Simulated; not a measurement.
# ReK2F6, a composed functional: a self-consistent calculation at fixed positions

Program: an electronic-structure code (development build), plane waves with its own PAW datasets. The cell is a known structure type with other elements put in, at an estimated volume. It was generated, and needn't be a real material.

## Input

Lengths are in Å, energies in eV and positions fractional. Keys for the starting density, mixing and convergence are left out.

```yaml
crystal:
  lattice:
    - [0.0, 4.20787294, 4.20787294]
    - [4.20787294, 0.0, 4.20787294]
    - [4.20787294, 4.20787294, 0.0]
  atoms:
    - { symbol: Re, position: [0.0, 0.0, 0.0] }
    - { symbol: K, position: [0.25, 0.25, 0.25] }
    - { symbol: K, position: [0.75, 0.75, 0.75] }
    - { symbol: F, position: [0.76, 0.24, 0.24] }
    - { symbol: F, position: [0.24, 0.76, 0.24] }
    - { symbol: F, position: [0.24, 0.76, 0.76] }
    - { symbol: F, position: [0.76, 0.24, 0.76] }
    - { symbol: F, position: [0.24, 0.24, 0.76] }
    - { symbol: F, position: [0.76, 0.76, 0.24] }
kpoints:
  mp_grid: { grid: [4, 4, 4], shift: [0.0, 0.0, 0.0] }
magnetization:
  spin_polarized: false
scf:
  occupations: { method: fermi_dirac }
  lower_state_search: "off"
hamiltonian:
  pseudopotentials: { kind: paw }
  xc: { exchange: pbe, correlation: vwn5 }
basis:
  ecutwfc: 420
```

## Result

- Free energy: -18985.1989 eV per cell, -2109.4665 eV per atom (its zero depends on the PAW datasets)
- Energy extrapolated to zero smearing: -18984.9977 eV per cell
- Valence electrons: 75
- k-points at the start of the run: 8
- Spin: not polarised

Electrons near each atom are the smooth valence density's integral over a sphere (radii in Å: Re 1.40, K 1.40, F 0.96). The spheres may overlap, only waves up to 11 Å⁻¹ are summed, and the values aren't ionic charges.

| Atom | Electrons |
|---|---|
| Re 1 | 13.74 |
| K 2 | 7.80 |
| K 3 | 7.80 |
| F 4 | 6.70 |
| F 5 | 6.70 |
| F 6 | 6.70 |
| F 7 | 6.70 |
| F 8 | 6.70 |
| F 9 | 6.70 |

Long-wave Fourier components of the smooth valence density, as the integral over the cell of the density times exp(-iG·r), in electrons:

| h k l | d, Å | Re | Im |
|---|---|---|---|
| 0 0 1 | 4.859 | 13.7 | 0.00 |
| 0 1 0 | 4.859 | 13.7 | 0.00 |
| 1 0 0 | 4.859 | 13.7 | 0.00 |
| 1 1 1 | 4.859 | 13.7 | 0.00 |
| 0 1 1 | 4.208 | 10.3 | 0.00 |
| 1 0 1 | 4.208 | 10.3 | 0.00 |
| 1 1 0 | 4.208 | 10.3 | 0.00 |
| 0 1 -1 | 2.975 | 7.29 | 0.00 |
| 1 0 -1 | 2.975 | 7.29 | 0.00 |
| 1 1 2 | 2.975 | 7.29 | 0.00 |
| 1 -1 0 | 2.975 | 7.29 | 0.00 |
| 1 2 1 | 2.975 | 7.29 | 0.00 |
| 2 1 1 | 2.975 | 7.29 | 0.00 |
| 0 1 2 | 2.537 | 6.09 | 0.00 |

This state isn't known to be the ground state.
